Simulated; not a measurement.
# PbO8Cu6, PBE: a self-consistent calculation at fixed positions

Program: an electronic-structure code (development build), plane waves with its own PAW datasets. The cell is strained, with displaced atoms. It was generated, and needn't be a real material.

## Input

Lengths are in Å, energies in eV and positions fractional. Keys for the starting density, mixing and convergence are left out.

```yaml
crystal:
  lattice:
    - [0.086722, 4.531827, 4.549667]
    - [4.38545, 0.145675, 4.490714]
    - [4.396701, 4.484125, 0.134424]
  atoms:
    - { symbol: Pb, position: [0.977032, 0.026131, 0.011004] }
    - { symbol: O, position: [0.719819, 0.255985, 0.266059] }
    - { symbol: O, position: [0.260525, 0.735586, 0.257218] }
    - { symbol: O, position: [0.257946, 0.753042, 0.761398] }
    - { symbol: O, position: [0.739645, 0.253815, 0.756614] }
    - { symbol: O, position: [0.245541, 0.248603, 0.76285] }
    - { symbol: O, position: [0.75152, 0.749252, 0.259887] }
    - { symbol: O, position: [0.262031, 0.243874, 0.227897] }
    - { symbol: O, position: [0.736642, 0.754543, 0.75967] }
    - { symbol: Cu, position: [0.510096, 0.005313, 0.995424] }
    - { symbol: Cu, position: [0.49518, 0.010735, 0.497984] }
    - { symbol: Cu, position: [0.000688, 0.512793, 0.497741] }
    - { symbol: Cu, position: [0.998139, 0.49121, 0.015835] }
    - { symbol: Cu, position: [0.505797, 0.499139, 0.994543] }
    - { symbol: Cu, position: [0.983806, 0.014731, 0.49475] }
kpoints:
  mp_grid: { grid: [4, 4, 4], shift: [0.0, 0.0, 0.0] }
magnetization:
  spin_polarized: false
scf:
  occupations: { method: fermi_dirac }
  lower_state_search: "off"
hamiltonian:
  pseudopotentials: { kind: paw }
  xc: pbe
basis:
  ecutwfc: 420
```

## Result

- Free energy: -56182.2759 eV per cell, -3745.4851 eV per atom (its zero depends on the PAW datasets)
- Energy extrapolated to zero smearing: -56182.1126 eV per cell
- Valence electrons: 176
- k-points at the start of the run: 36
- Spin: not polarised

Electrons near each atom are the smooth valence density's integral over a sphere (radii in Å: Pb 1.40, O 0.95, Cu 1.40). The spheres may overlap, only waves up to 11 Å⁻¹ are summed, and the values aren't ionic charges.

| Atom | Electrons |
|---|---|
| Pb 1 | 12.27 |
| O 2 | 5.60 |
| O 3 | 5.51 |
| O 4 | 5.52 |
| O 5 | 5.59 |
| O 6 | 5.56 |
| O 7 | 5.56 |
| O 8 | 5.55 |
| O 9 | 5.55 |
| Cu 10 | 18.49 |
| Cu 11 | 18.46 |
| Cu 12 | 18.35 |
| Cu 13 | 18.36 |
| Cu 14 | 18.54 |
| Cu 15 | 18.27 |

Long-wave Fourier components of the smooth valence density, as the integral over the cell of the density times exp(-iG·r), in electrons:

| h k l | d, Å | Re | Im |
|---|---|---|---|
| 1 1 1 | 5.234 | 11.3 | -1.60 |
| 1 0 0 | 5.097 | 7.88 | 4.44 |
| 0 0 1 | 5.028 | 11.5 | -2.31 |
| 0 1 0 | 5.011 | 10.1 | -4.64 |
| 1 1 0 | 4.449 | -22.7 | 2.46 |
| 1 0 1 | 4.431 | -22.8 | -2.58 |
| 0 1 1 | 4.346 | -22.9 | -1.56 |
| 2 1 1 | 3.210 | -22.0 | -2.81 |
| 1 1 2 | 3.137 | -21.7 | 5.27 |
| 1 2 1 | 3.135 | -21.7 | 3.16 |
| 1 0 -1 | 3.084 | -21.7 | 3.12 |
| 0 1 -1 | 3.074 | -21.3 | -3.02 |
| 1 -1 0 | 3.070 | -21.9 | 2.51 |
| 2 2 1 | 2.727 | 7.95 | -0.60 |

This state isn't known to be the ground state.
